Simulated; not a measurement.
# PdCoO2, a composed functional: a self-consistent calculation at fixed positions

Program: an electronic-structure code (development build), plane waves with its own PAW datasets. The cell is strained, with displaced atoms. It was generated, and needn't be a real material.

## Input

Lengths are in Å, energies in eV and positions fractional. Keys for the starting density, mixing and convergence are left out.

```yaml
crystal:
  lattice:
    - [1.399235, 2.439391, 0.007659]
    - [-1.41265, 2.447136, 0.010461]
    - [-0.001398, -1.606926, 5.903994]
  atoms:
    - { symbol: Pd, position: [0.014, 0.942573, 0.024337], spin: 1.0 }
    - { symbol: Co, position: [0.517687, 0.501913, 0.511235], spin: 3.0 }
    - { symbol: O, position: [0.142244, 0.05455, 0.348813] }
    - { symbol: O, position: [0.884317, 0.920266, 0.673327] }
kpoints:
  mp_grid: { grid: [5, 5, 2], shift: [0, 0, 0] }
magnetization:
  spin_polarized: true
scf:
  occupations: { method: gaussian, width: 0.1275 }
hamiltonian:
  pseudopotentials: { kind: paw }
  xc:
    exchange: pbe
    correlation: pbe
    exx: { coeff: 0.218, omega: 0.256 }
basis:
  ecutwfc: 420
```

## Result

The hybrid ran on the mesh above. Its free energy and density were then corrected to a 7×7×3 mesh, by adding the change that a PBE run showed between the two meshes.

- Free energy: -13232.4191 eV per cell, -3308.1048 eV per atom (its zero depends on the PAW datasets)
- Valence electrons: 47
- k-points at the start of the run: 26
- Spin: collinear
- Total spin moment of the cell: about 0.1 μB

Electrons near each atom are the smooth valence density's integral over a sphere (radii in Å: Pd 1.40, Co 1.39, O 0.95). The spheres may overlap, only waves up to 11 Å⁻¹ are summed, and the values aren't ionic charges. The spin moments are the program's own, from other spheres that don't overlap.

| Atom | Electrons | Spin moment, μB |
|---|---|---|
| Pd 1 | 17.48 | 0.28 |
| Co 2 | 18.25 | 0.01 |
| O 3 | 5.86 | 0.02 |
| O 4 | 5.78 | 0.01 |

Long-wave Fourier components of the smooth valence density, as its integral over the cell times exp(-iG·r), in electrons:

| h k l | d, Å | Re | Im |
|---|---|---|---|
| 0 0 1 | 5.910 | -5.50 | -0.92 |
| 0 0 2 | 2.955 | 19.3 | -4.69 |
| 0 1 0 | 2.422 | 4.59 | 4.00 |
| 1 1 -1 | 2.418 | 2.26 | 4.77 |
| 1 0 0 | 2.409 | 3.53 | -0.03 |
| 1 1 0 | 2.360 | 22.0 | 1.12 |
| 0 1 -1 | 2.352 | 17.8 | 4.98 |
| 1 0 -1 | 2.344 | 21.7 | 0.13 |
| 0 1 1 | 2.144 | 12.6 | 0.77 |
| 1 0 1 | 2.134 | 11.5 | -2.79 |
| 1 1 -2 | 2.133 | 10.4 | 3.74 |
| 1 1 1 | 2.019 | -7.91 | 3.20 |
| 0 1 -2 | 2.007 | -8.21 | 2.37 |
| 1 0 -2 | 2.003 | -8.06 | 1.01 |

This state isn't known to be the ground state.
